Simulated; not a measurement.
# S2TbCs, a composed functional: a self-consistent calculation at fixed positions

Program: an electronic-structure code (development build), plane waves with its own PAW datasets. The cell is disordered. It was generated, and needn't be a real material.

## Input

Lengths are in Å, energies in eV and positions fractional. Keys for the starting density, mixing and convergence are left out.

```yaml
crystal:
  lattice:
    - [5.208194, 0.201297, -0.277124]
    - [0.523101, 5.223222, 0.183017]
    - [-0.182975, 0.18748, 4.70924]
  atoms:
    - { symbol: S, position: [0.976739, 0.800639, 0.944122] }
    - { symbol: S, position: [0.951778, 0.334197, 0.307238] }
    - { symbol: Tb, position: [0.276875, 0.697607, 0.48309] }
    - { symbol: Cs, position: [0.457115, 0.164536, 0.993036] }
kpoints:
  mp_grid: { grid: [4, 4, 4], shift: [0.5, 0.0, 0.0] }
magnetization:
  spin_polarized: false
scf:
  occupations: { method: fermi_dirac }
  lower_state_search: "off"
hamiltonian:
  pseudopotentials: { kind: paw }
  xc: { exchange: pbe, correlation: lda }
basis:
  ecutwfc: 420
```

## Result

- Free energy: -17589.0084 eV per cell, -4397.2521 eV per atom (its zero depends on the PAW datasets)
- Energy extrapolated to zero smearing: -17588.8163 eV per cell
- Valence electrons: 40
- k-points at the start of the run: 32
- Spin: not polarised

Electrons near each atom are the smooth valence density's integral over a sphere (radii in Å: S 1.32, Tb 1.40, Cs 1.40). The spheres may overlap, only waves up to 11 Å⁻¹ are summed, and the values aren't ionic charges.

| Atom | Electrons |
|---|---|
| S 1 | 5.27 |
| S 2 | 5.22 |
| Tb 3 | 16.83 |
| Cs 4 | 6.77 |

Long-wave Fourier components of the smooth valence density, as its integral over the cell times exp(-iG·r), in electrons:

| h k l | d, Å | Re | Im |
|---|---|---|---|
| 0 1 0 | 5.186 | -2.88 | 9.88 |
| 1 0 0 | 5.145 | 1.15 | -14.7 |
| 0 0 1 | 4.681 | -6.70 | -3.94 |
| 1 1 0 | 3.946 | 10.2 | 5.44 |
| 1 0 -1 | 3.651 | 0.78 | 13.8 |
| 0 1 1 | 3.629 | 5.56 | -9.11 |
| 1 -1 0 | 3.416 | -13.3 | 1.70 |
| 0 1 -1 | 3.338 | 9.77 | -13.5 |
| 1 0 1 | 3.300 | -0.14 | 9.76 |
| 1 1 -1 | 3.037 | -9.81 | 4.40 |
| 1 1 1 | 2.997 | -16.2 | 3.01 |
| 1 -1 -1 | 2.935 | 7.93 | -14.2 |
| 1 -1 1 | 2.611 | 12.5 | -6.69 |
| 0 2 0 | 2.593 | -11.9 | -5.32 |

This state isn't known to be the ground state.
